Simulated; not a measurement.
# In2W2O8, a composed functional: a self-consistent calculation at fixed positions

Program: an electronic-structure code (development build), plane waves with its own PAW datasets. The cell is a known structure type with other elements put in, at an estimated volume. It was generated, and needn't be a real material.

## Input

Lengths are in Å, energies in eV and positions fractional. Keys for the starting density, mixing and convergence are left out.

```yaml
crystal:
  lattice:
    - [4.759371, 2.993958, 0.0]
    - [4.759371, -2.993958, 0.0]
    - [0.190448, 0.0, -4.762383]
  atoms:
    - { symbol: In, position: [0.259, 0.259, 0.5142] }
    - { symbol: In, position: [0.741, 0.741, 0.4858] }
    - { symbol: W, position: [0.7716, 0.2284, 0.0] }
    - { symbol: W, position: [0.2284, 0.7716, 0.0] }
    - { symbol: O, position: [0.3953, 0.9055, 0.6988] }
    - { symbol: O, position: [0.0945, 0.6047, 0.3012] }
    - { symbol: O, position: [0.6047, 0.0945, 0.3012] }
    - { symbol: O, position: [0.9055, 0.3953, 0.6988] }
    - { symbol: O, position: [0.1141, 0.1141, 0.2209] }
    - { symbol: O, position: [0.8859, 0.8859, 0.7791] }
    - { symbol: O, position: [0.4023, 0.4023, 0.8025] }
    - { symbol: O, position: [0.5977, 0.5977, 0.1975] }
kpoints:
  mp_grid: { grid: [4, 4, 4], shift: [0.0, 0.0, 0.0] }
magnetization:
  spin_polarized: false
scf:
  occupations: { method: fermi_dirac }
  lower_state_search: "off"
hamiltonian:
  pseudopotentials: { kind: paw }
  xc: { exchange: r2scan, correlation: pbe }
basis:
  ecutwfc: 500
```

## Result

- Free energy: -36564.0128 eV per cell, -3047.0011 eV per atom (its zero depends on the PAW datasets)
- Energy extrapolated to zero smearing: -36564.0117 eV per cell
- Valence electrons: 102
- k-points at the start of the run: 24
- Spin: not polarised

Electrons near each atom are the smooth valence density's integral over a sphere (radii in Å: In 1.40, W 1.40, O 0.95). The spheres may overlap, only waves up to 11 Å⁻¹ are summed, and the values aren't ionic charges.

| Atom | Electrons |
|---|---|
| In 1 | 12.46 |
| In 2 | 12.46 |
| W 3 | 12.60 |
| W 4 | 12.60 |
| O 5 | 5.88 |
| O 6 | 5.88 |
| O 7 | 5.88 |
| O 8 | 5.88 |
| O 9 | 5.80 |
| O 10 | 5.80 |
| O 11 | 5.81 |
| O 12 | 5.81 |

Long-wave Fourier components of the smooth valence density, as its integral over the cell times exp(-iG·r), in electrons:

| h k l | d, Å | Re | Im |
|---|---|---|---|
| 0 1 0 | 5.067 | 1.42 | 0.00 |
| 1 0 0 | 5.067 | 1.42 | 0.00 |
| 0 0 1 | 4.762 | -0.83 | 0.00 |
| 1 1 0 | 4.756 | -1.09 | 0.00 |
| 0 1 1 | 3.508 | 2.90 | 0.00 |
| 1 0 1 | 3.508 | 2.90 | 0.00 |
| 1 1 1 | 3.434 | 35.1 | 0.00 |
| 0 1 -1 | 3.434 | 0.83 | 0.00 |
| 1 0 -1 | 3.434 | 0.83 | 0.00 |
| 1 1 -1 | 3.300 | 35.5 | 0.00 |
| 1 -1 0 | 2.994 | 1.43 | 0.00 |
| 1 2 0 | 2.802 | 1.35 | 0.00 |
| 2 1 0 | 2.802 | 1.35 | 0.00 |
| 1 -1 1 | 2.535 | -14.9 | 0.00 |

This state isn't known to be the ground state.
